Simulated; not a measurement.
# Cr2F4, r2SCAN: a self-consistent calculation at fixed positions

Program: an electronic-structure code (development build), plane waves with its own PAW datasets. The cell is a known structure type with other elements put in, at an estimated volume. It was generated, and needn't be a real material.

## Input

Lengths are in Å, energies in eV and positions fractional. Keys for the starting density, mixing and convergence are left out.

```yaml
crystal:
  lattice:
    - [5.05197105, 0.0, 0.0]
    - [0.0, 5.05197105, 0.0]
    - [0.0, 0.0, 3.32092164]
  atoms:
    - { symbol: Cr, position: [0.0, 0.0, 0.0], spin: 4.0 }
    - { symbol: Cr, position: [0.5, 0.5, 0.5], spin: 4.0 }
    - { symbol: F, position: [0.304, 0.304, 0.0] }
    - { symbol: F, position: [0.696, 0.696, 0.0] }
    - { symbol: F, position: [0.804, 0.196, 0.5] }
    - { symbol: F, position: [0.196, 0.804, 0.5] }
kpoints:
  mp_grid: { grid: [4, 4, 5], shift: [0.5, 0.5, 0.0] }
magnetization:
  spin_polarized: true
scf:
  occupations: { method: fermi_dirac, width: 0.0582 }
hamiltonian:
  pseudopotentials: { kind: paw }
  xc: r2scan
basis:
  ecutwfc: 500
```

## Result

- Free energy: -10008.2130 eV per cell, -1668.0355 eV per atom (its zero depends on the PAW datasets)
- Energy extrapolated to zero smearing: -10008.1959 eV per cell
- Valence electrons: 56
- k-points at the start of the run: 9
- Spin: collinear
- Total spin moment of the cell: about 8.0 μB

Electrons near each atom are the smooth valence density's integral over a sphere (radii in Å: Cr 1.40, F 0.96). The spheres may overlap, only waves up to 11 Å⁻¹ are summed, and the values aren't ionic charges. The spin moments are the program's own, from other spheres that don't overlap.

| Atom | Electrons | Spin moment, μB |
|---|---|---|
| Cr 1 | 12.90 | 3.37 |
| Cr 2 | 12.90 | 3.37 |
| F 3 | 6.73 | 0.01 |
| F 4 | 6.73 | 0.01 |
| F 5 | 6.73 | 0.01 |
| F 6 | 6.73 | 0.01 |

Long-wave Fourier components of the smooth valence density, as the integral over the cell of the density times exp(-iG·r), in electrons:

| h k l | d, Å | Re | Im |
|---|---|---|---|
| 1 1 0 | 3.572 | 23.1 | 0.00 |
| 1 -1 0 | 3.572 | 23.1 | 0.00 |
| 0 1 1 | 2.775 | 10.8 | 0.00 |
| 0 1 -1 | 2.775 | 10.8 | 0.00 |
| 1 0 1 | 2.775 | 10.8 | 0.00 |
| 1 0 -1 | 2.775 | 10.8 | 0.00 |
| 0 2 0 | 2.526 | 1.36 | 0.00 |
| 2 0 0 | 2.526 | 1.36 | 0.00 |
| 1 1 1 | 2.432 | -17.1 | 0.00 |
| 1 1 -1 | 2.432 | -17.1 | 0.00 |
| 1 -1 1 | 2.432 | 17.1 | 0.00 |
| 1 -1 -1 | 2.432 | 17.1 | 0.00 |
| 1 2 0 | 2.259 | 10.7 | 0.00 |
| 1 -2 0 | 2.259 | -10.7 | 0.00 |

This state isn't known to be the ground state.
